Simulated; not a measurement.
# CsHgF3, r2SCAN: a self-consistent calculation at fixed positions

Program: an electronic-structure code (development build), plane waves with its own PAW datasets. The cell is a slab in vacuum. It was generated, and needn't be a real material.

## Input

Lengths are in Å, energies in eV and positions fractional. Keys for the starting density, mixing and convergence are left out.

```yaml
crystal:
  lattice:
    - [6.147672, 0.0, 0.0]
    - [-0.021439, -4.509867, 0.0]
    - [0.0, 0.0, 18.71706082]
  atoms:
    - { symbol: Cs, position: [0.133723, 0.976891, 0.46317588] }
    - { symbol: Hg, position: [0.584941, 0.440111, 0.45579491] }
    - { symbol: F, position: [0.61124, 0.051412, 0.45413113] }
    - { symbol: F, position: [0.412784, 0.4416, 0.54586887] }
    - { symbol: F, position: [0.862965, 0.583777, 0.54486781] }
kpoints:
  mp_grid: { grid: [3, 4, 1], shift: [0.0, 0.5, 0.0] }
magnetization:
  spin_polarized: false
scf:
  occupations: { method: fermi_dirac, width: 0.0504 }
  lower_state_search: "off"
hamiltonian:
  pseudopotentials: { kind: paw }
  xc: r2scan
efield:
  axis: 3
  dipole_correction: true
basis:
  ecutwfc: 500
```

## Result

- Free energy: -21939.9167 eV per cell, -4387.9833 eV per atom (its zero depends on the PAW datasets)
- Energy extrapolated to zero smearing: -21939.9166 eV per cell
- Valence electrons: 50
- k-points at the start of the run: 6
- Spin: not polarised

Electrons near each atom are the smooth valence density's integral over a sphere (radii in Å: Cs 1.40, Hg 1.40, F 0.96). The spheres may overlap, only waves up to 11 Å⁻¹ are summed, and the values aren't ionic charges.

| Atom | Electrons |
|---|---|
| Cs 1 | 6.67 |
| Hg 2 | 19.08 |
| F 3 | 6.86 |
| F 4 | 6.69 |
| F 5 | 6.60 |

Long-wave Fourier components of the smooth valence density, as its integral over the cell times exp(-iG·r), in electrons:

| h k l | d, Å | Re | Im |
|---|---|---|---|
| 0 0 1 | 18.717 | -47.5 | -5.19 |
| 0 0 2 | 9.358 | 40.4 | 9.44 |
| 0 0 3 | 6.239 | -30.1 | -12.1 |
| 1 0 0 | 6.148 | -17.1 | 9.98 |
| 1 0 1 | 5.841 | 18.4 | -5.35 |
| 1 0 -1 | 5.841 | 14.2 | -13.7 |
| 1 0 2 | 5.138 | -17.8 | 0.35 |
| 1 0 -2 | 5.138 | -9.87 | 15.9 |
| 0 0 4 | 4.679 | 18.2 | 13.0 |
| 0 1 0 | 4.510 | -15.1 | -6.08 |
| 0 1 1 | 4.384 | 12.1 | 3.62 |
| 0 1 -1 | 4.384 | 16.6 | 7.92 |
| 1 0 3 | 4.379 | 15.6 | 4.39 |
| 1 0 -3 | 4.379 | 4.83 | -16.5 |

This state isn't known to be the ground state.
